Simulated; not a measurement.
# F6PdO2, r2SCAN with spin-orbit coupling: a self-consistent calculation at fixed positions

Program: an electronic-structure code (development build), plane waves with its own PAW datasets. The cell is a known structure type with other elements put in, at an estimated volume. It was generated, and needn't be a real material.

## Input

Lengths are in Å, energies in eV and positions fractional. Keys for the starting density, mixing and convergence are left out.

```yaml
crystal:
  lattice:
    - [4.902612, 0.0, 0.0]
    - [-1.03557, 4.832558, 0.0]
    - [-0.054968, -1.010605, 4.871128]
  atoms:
    - { symbol: F, position: [0.306, 0.951, 0.202] }
    - { symbol: F, position: [0.694, 0.049, 0.798] }
    - { symbol: Pd, position: [0.0, 0.0, 0.0] }
    - { symbol: F, position: [0.227, 0.318, 0.909] }
    - { symbol: F, position: [0.773, 0.682, 0.091] }
    - { symbol: O, position: [0.459, 0.569, 0.448] }
    - { symbol: O, position: [0.541, 0.431, 0.552] }
    - { symbol: F, position: [0.083, 0.764, 0.679] }
    - { symbol: F, position: [0.917, 0.236, 0.321] }
kpoints:
  mp_grid: { grid: [4, 4, 4], shift: [0.0, 0.0, 0.5] }
magnetization:
  noncollinear: true
  spin_orbit: true
scf:
  occupations: { method: gaussian, width: 0.0554 }
hamiltonian:
  pseudopotentials: { kind: paw_fr }
  xc: r2scan
basis:
  ecutwfc: 500
```

## Result

- Free energy: -12958.0185 eV per cell, -1439.7798 eV per atom (its zero depends on the PAW datasets)
- Energy extrapolated to zero smearing: -12958.0103 eV per cell
- Valence electrons: 72
- k-points at the start of the run: 32
- Spin: spinor wavefunctions, with every site's spin moment under 0.01 μB

Electrons near each atom are the smooth valence density's integral over a sphere (radii in Å: F 0.96, Pd 1.40, O 0.95). The spheres may overlap, only waves up to 11 Å⁻¹ are summed, and the values aren't ionic charges.

| Atom | Electrons |
|---|---|
| F 1 | 6.67 |
| F 2 | 6.67 |
| Pd 3 | 18.40 |
| F 4 | 6.67 |
| F 5 | 6.67 |
| O 6 | 6.23 |
| O 7 | 6.23 |
| F 8 | 6.66 |
| F 9 | 6.66 |

Long-wave Fourier components of the smooth valence density, as its integral over the cell times exp(-iG·r), in electrons:

| h k l | d, Å | Re | Im |
|---|---|---|---|
| 0 0 1 | 4.871 | 14.1 | 0.00 |
| 1 0 0 | 4.787 | 13.3 | 0.00 |
| 0 1 0 | 4.732 | 13.4 | 0.00 |
| 0 1 -1 | 3.802 | 19.7 | 0.00 |
| 1 -1 0 | 3.800 | 17.7 | 0.00 |
| 1 0 -1 | 3.511 | 16.1 | 0.00 |
| 1 0 1 | 3.325 | 16.1 | 0.00 |
| 1 -1 1 | 3.187 | 12.7 | 0.00 |
| 0 1 1 | 3.094 | 17.2 | 0.00 |
| 1 1 0 | 3.052 | 14.7 | 0.00 |
| 1 -1 -1 | 2.836 | 13.2 | 0.00 |
| 1 1 -1 | 2.804 | 11.9 | 0.00 |
| 0 0 2 | 2.436 | 5.01 | 0.00 |
| 1 1 1 | 2.413 | -25.0 | 0.00 |

A later search on this cell and these settings reached a state 59 meV per atom lower, so the state above isn't the ground state.
